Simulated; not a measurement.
# P2Rh2Ba, a composed functional: a self-consistent calculation at fixed positions

Program: an electronic-structure code (development build), plane waves with its own PAW datasets. The cell is a known structure type with other elements put in, at an estimated volume. It was generated, and needn't be a real material.

## Input

Lengths are in Å, energies in eV and positions fractional. Keys for the starting density, mixing and convergence are left out.

```yaml
crystal:
  lattice:
    - [0.0, 3.947681, 0.0]
    - [3.947681, 0.0, 0.0]
    - [1.97384, 1.97384, -6.288677]
  atoms:
    - { symbol: P, position: [0.3523, 0.3523, 0.2954] }
    - { symbol: P, position: [0.6477, 0.6477, 0.7046] }
    - { symbol: Rh, position: [0.75, 0.25, 0.5] }
    - { symbol: Rh, position: [0.25, 0.75, 0.5] }
    - { symbol: Ba, position: [0.0, 0.0, 0.0] }
kpoints:
  mp_grid: { grid: [3, 3, 2], shift: [0, 0, 0] }
magnetization:
  spin_polarized: false
scf:
  occupations: { method: fermi_dirac }
hamiltonian:
  pseudopotentials: { kind: paw }
  xc: { exchange: pbe, correlation: pbe, exx: { coeff: 0.133 } }
basis:
  ecutwfc: 420
```

## Result

The hybrid ran on the mesh above. Its free energy and density were then corrected to a 5×5×3 mesh, by adding the change that a PBE run showed between the two meshes.

- Free energy: -20275.9776 eV per cell, -4055.1955 eV per atom (its zero depends on the PAW datasets)
- Valence electrons: 54
- k-points at the start of the run: 8
- Spin: not polarised

Electrons near each atom are the smooth valence density's integral over a sphere (radii in Å: P 1.39, Rh 1.40, Ba 1.40). The spheres may overlap, only waves up to 11 Å⁻¹ are summed, and the values aren't ionic charges.

| Atom | Electrons |
|---|---|
| P 1 | 4.94 |
| P 2 | 4.94 |
| Rh 3 | 16.60 |
| Rh 4 | 16.60 |
| Ba 5 | 7.39 |

Long-wave Fourier components of the smooth valence density, as its integral over the cell times exp(-iG·r), in electrons:

| h k l | d, Å | Re | Im |
|---|---|---|---|
| 0 0 1 | 6.289 | -25.0 | 0.00 |
| 0 1 0 | 3.767 | 1.67 | 0.00 |
| 0 1 1 | 3.767 | 1.66 | 0.00 |
| 1 0 0 | 3.767 | 1.67 | 0.00 |
| 1 0 1 | 3.767 | 1.66 | 0.00 |
| 0 0 2 | 3.144 | 22.4 | 0.00 |
| 0 1 2 | 2.874 | 6.01 | 0.00 |
| 0 1 -1 | 2.874 | 6.01 | 0.00 |
| 1 0 2 | 2.874 | 6.01 | 0.00 |
| 1 0 -1 | 2.874 | 6.01 | 0.00 |
| 1 -1 0 | 2.791 | -14.1 | 0.00 |
| 1 1 1 | 2.791 | -14.2 | 0.00 |
| 1 1 0 | 2.551 | 20.1 | 0.00 |
| 1 -1 1 | 2.551 | 20.1 | 0.00 |

This state isn't known to be the ground state.
